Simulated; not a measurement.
# Ga2Na2P4Rb4, PBEsol: a self-consistent calculation at fixed positions

Program: an electronic-structure code (development build), plane waves with its own PAW datasets. The cell is a known structure type with other elements put in, at an estimated volume, with no exact symmetry. It was generated, and needn't be a real material.

## Input

Lengths are in Å, energies in eV and positions fractional. Keys for the starting density, mixing and convergence are left out.

```yaml
crystal:
  lattice:
    - [-0.06593665, -0.0058144, 6.63073613]
    - [6.78470972, -0.03220259, -0.06811992]
    - [3.39004224, 7.34283229, -3.35600865]
  atoms:
    - { symbol: Ga, position: [0.772646, 0.496763, 0.997115] }
    - { symbol: Ga, position: [0.28111, 0.517141, 0.023667] }
    - { symbol: Na, position: [0.243013, 0.964408, 0.962962] }
    - { symbol: Na, position: [0.718948, 0.972584, 0.997194] }
    - { symbol: P, position: [0.601147, 0.587404, 0.183181] }
    - { symbol: P, position: [0.435016, 0.403408, 0.806217] }
    - { symbol: P, position: [0.909306, 0.777291, 0.81969] }
    - { symbol: P, position: [0.054609, 0.19942, 0.196783] }
    - { symbol: Rb, position: [0.805876, 0.423921, 0.678587] }
    - { symbol: Rb, position: [0.15353, 0.579221, 0.336292] }
    - { symbol: Rb, position: [0.693421, 0.055863, 0.358266] }
    - { symbol: Rb, position: [0.319945, 0.960653, 0.649297] }
kpoints:
  mp_grid: { grid: [3, 3, 3], shift: [0.0, 0.5, 0.0] }
magnetization:
  spin_polarized: false
scf:
  occupations: { method: fermi_dirac }
  lower_state_search: "off"
hamiltonian:
  pseudopotentials: { kind: paw }
  xc: pbesol
basis:
  ecutwfc: 420
```

## Result

- Free energy: -26270.0738 eV per cell, -2189.1728 eV per atom (its zero depends on the PAW datasets)
- Energy extrapolated to zero smearing: -26270.0730 eV per cell
- Valence electrons: 100
- k-points at the start of the run: 14
- Spin: not polarised

Electrons near each atom are the smooth valence density's integral over a sphere (radii in Å: Ga 1.40, Na 1.40, P 1.39, Rb 1.40). The spheres may overlap, only waves up to 11 Å⁻¹ are summed, and the values aren't ionic charges.

| Atom | Electrons |
|---|---|
| Ga 1 | 12.22 |
| Ga 2 | 12.02 |
| Na 3 | 8.35 |
| Na 4 | 8.36 |
| P 5 | 4.55 |
| P 6 | 4.33 |
| P 7 | 4.47 |
| P 8 | 4.36 |
| Rb 9 | 7.52 |
| Rb 10 | 7.49 |
| Rb 11 | 7.48 |
| Rb 12 | 7.48 |

Long-wave Fourier components of the smooth valence density, as its integral over the cell times exp(-iG·r), in electrons:

| h k l | d, Å | Re | Im |
|---|---|---|---|
| 0 0 1 | 7.356 | 30.6 | 1.01 |
| 0 1 0 | 6.183 | -11.3 | 3.50 |
| 0 1 1 | 6.138 | -12.5 | 7.67 |
| 1 0 -1 | 6.049 | -1.13 | 3.41 |
| 1 0 0 | 6.040 | -0.54 | 2.64 |
| 1 -1 -1 | 4.790 | -10.9 | -0.22 |
| 1 1 0 | 4.695 | 1.85 | -0.98 |
| 1 -1 0 | 4.024 | -8.71 | -1.77 |
| 1 -1 -2 | 4.004 | 1.36 | 4.49 |
| 0 1 -1 | 3.992 | -8.59 | 1.55 |
| 1 1 -1 | 3.972 | -9.20 | -1.05 |
| 0 1 2 | 3.956 | -4.42 | 10.3 |
| 1 0 -2 | 3.946 | -1.43 | -2.65 |
| 1 1 1 | 3.943 | 13.4 | -1.57 |

This state isn't known to be the ground state.
